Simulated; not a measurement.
# Co2CrGa, r2SCAN: a self-consistent calculation at fixed positions

Program: an electronic-structure code (development build), plane waves with its own PAW datasets. The cell is strained, with displaced atoms. It was generated, and needn't be a real material.

## Input

Lengths are in Å, energies in eV and positions fractional. Keys for the starting density, mixing and convergence are left out.

```yaml
crystal:
  lattice:
    - [-0.051708, 2.853702, 2.926992]
    - [2.834196, 0.044748, 2.830536]
    - [2.991313, 2.914363, -0.11237]
  atoms:
    - { symbol: Co, position: [0.279673, 0.266074, 0.210744] }
    - { symbol: Co, position: [0.740233, 0.768624, 0.717267] }
    - { symbol: Cr, position: [0.974147, 0.025708, 0.996302] }
    - { symbol: Ga, position: [0.493907, 0.500868, 0.503002] }
kpoints:
  mp_grid: { grid: [5, 6, 5], shift: [0.0, 0.5, 0.0] }
magnetization:
  spin_polarized: false
scf:
  occupations: { method: methfessel_paxton, width: 0.0882 }
  lower_state_search: "off"
hamiltonian:
  pseudopotentials: { kind: paw }
  xc: r2scan
basis:
  ecutwfc: 500
```

## Result

- Free energy: -17434.7281 eV per cell, -4358.6820 eV per atom (its zero depends on the PAW datasets)
- Energy extrapolated to zero smearing: -17434.7273 eV per cell
- Valence electrons: 61
- k-points at the start of the run: 75
- Spin: not polarised

Electrons near each atom are the smooth valence density's integral over a sphere (radii in Å: Co 1.39, Cr 1.40, Ga 1.40). The spheres may overlap, only waves up to 11 Å⁻¹ are summed, and the values aren't ionic charges.

| Atom | Electrons |
|---|---|
| Co 1 | 16.92 |
| Co 2 | 16.92 |
| Cr 3 | 13.50 |
| Ga 4 | 12.46 |

Long-wave Fourier components of the smooth valence density, as the integral over the cell of the density times exp(-iG·r), in electrons:

| h k l | d, Å | Re | Im |
|---|---|---|---|
| 0 0 1 | 3.486 | 0.97 | 0.55 |
| 1 0 0 | 3.390 | -3.05 | 1.48 |
| 1 1 1 | 3.316 | 2.91 | 0.24 |
| 0 1 0 | 3.247 | 0.44 | -1.56 |
| 0 1 1 | 2.932 | -6.70 | -4.45 |
| 1 1 0 | 2.929 | -6.26 | 4.57 |
| 1 0 1 | 2.860 | -6.46 | -2.16 |
| 1 0 -1 | 2.150 | 33.5 | -4.33 |
| 1 1 2 | 2.085 | 32.9 | 5.77 |
| 0 1 -1 | 2.050 | 32.1 | -7.56 |
| 2 1 1 | 2.043 | 32.6 | 1.45 |
| 1 -1 0 | 2.011 | 32.2 | 3.27 |
| 1 2 1 | 2.002 | 32.4 | -1.87 |
| 0 1 2 | 1.818 | -1.42 | -0.70 |

This state isn't known to be the ground state. Spin polarisation was switched off, and a magnetic state may lie much lower.
